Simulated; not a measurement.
# GeLa3, r2SCAN: a self-consistent calculation at fixed positions

Program: an electronic-structure code (development build), plane waves with its own PAW datasets. The cell is a known structure type with other elements put in, at an estimated volume. It was generated, and needn't be a real material.

## Input

Lengths are in Å, energies in eV and positions fractional. Keys for the starting density, mixing and convergence are left out.

```yaml
crystal:
  lattice:
    - [5.010227, 0.0, 0.0]
    - [0.0, 5.010227, 0.0]
    - [0.0, 0.0, 5.010227]
  atoms:
    - { symbol: Ge, position: [0.0, 0.0, 0.0] }
    - { symbol: La, position: [0.0, 0.5, 0.5] }
    - { symbol: La, position: [0.5, 0.0, 0.5] }
    - { symbol: La, position: [0.5, 0.5, 0.0] }
kpoints:
  mp_grid: { grid: [4, 4, 4], shift: [0.0, 0.0, 0.0] }
magnetization:
  spin_polarized: false
scf:
  occupations: { method: tetrahedron }
  lower_state_search: "off"
hamiltonian:
  pseudopotentials: { kind: paw }
  xc: r2scan
basis:
  ecutwfc: 500
```

## Result

- Free energy: -23098.5778 eV per cell, -5774.6445 eV per atom (its zero depends on the PAW datasets)
- Valence electrons: 47
- k-points at the start of the run: 10
- Spin: not polarised

Electrons near each atom are the smooth valence density's integral over a sphere (radii in Å: Ge 1.40, La 1.40). The spheres may overlap, only waves up to 11 Å⁻¹ are summed, and the values aren't ionic charges.

| Atom | Electrons |
|---|---|
| Ge 1 | 12.74 |
| La 2 | 8.31 |
| La 3 | 8.31 |
| La 4 | 8.31 |

Long-wave Fourier components of the smooth valence density, as the integral over the cell of the density times exp(-iG·r), in electrons:

| h k l | d, Å | Re | Im |
|---|---|---|---|
| 0 0 1 | 5.010 | 4.73 | 0.00 |
| 0 1 0 | 5.010 | 4.73 | 0.00 |
| 1 0 0 | 5.010 | 4.73 | 0.00 |
| 0 1 1 | 3.543 | 5.64 | 0.00 |
| 0 1 -1 | 3.543 | 5.64 | 0.00 |
| 1 0 1 | 3.543 | 5.64 | 0.00 |
| 1 0 -1 | 3.543 | 5.64 | 0.00 |
| 1 1 0 | 3.543 | 5.64 | 0.00 |
| 1 -1 0 | 3.543 | 5.64 | 0.00 |
| 1 1 1 | 2.893 | 20.5 | 0.00 |
| 1 1 -1 | 2.893 | 20.5 | 0.00 |
| 1 -1 1 | 2.893 | 20.5 | 0.00 |
| 1 -1 -1 | 2.893 | 20.5 | 0.00 |
| 0 0 2 | 2.505 | 16.8 | 0.00 |

This state isn't known to be the ground state.
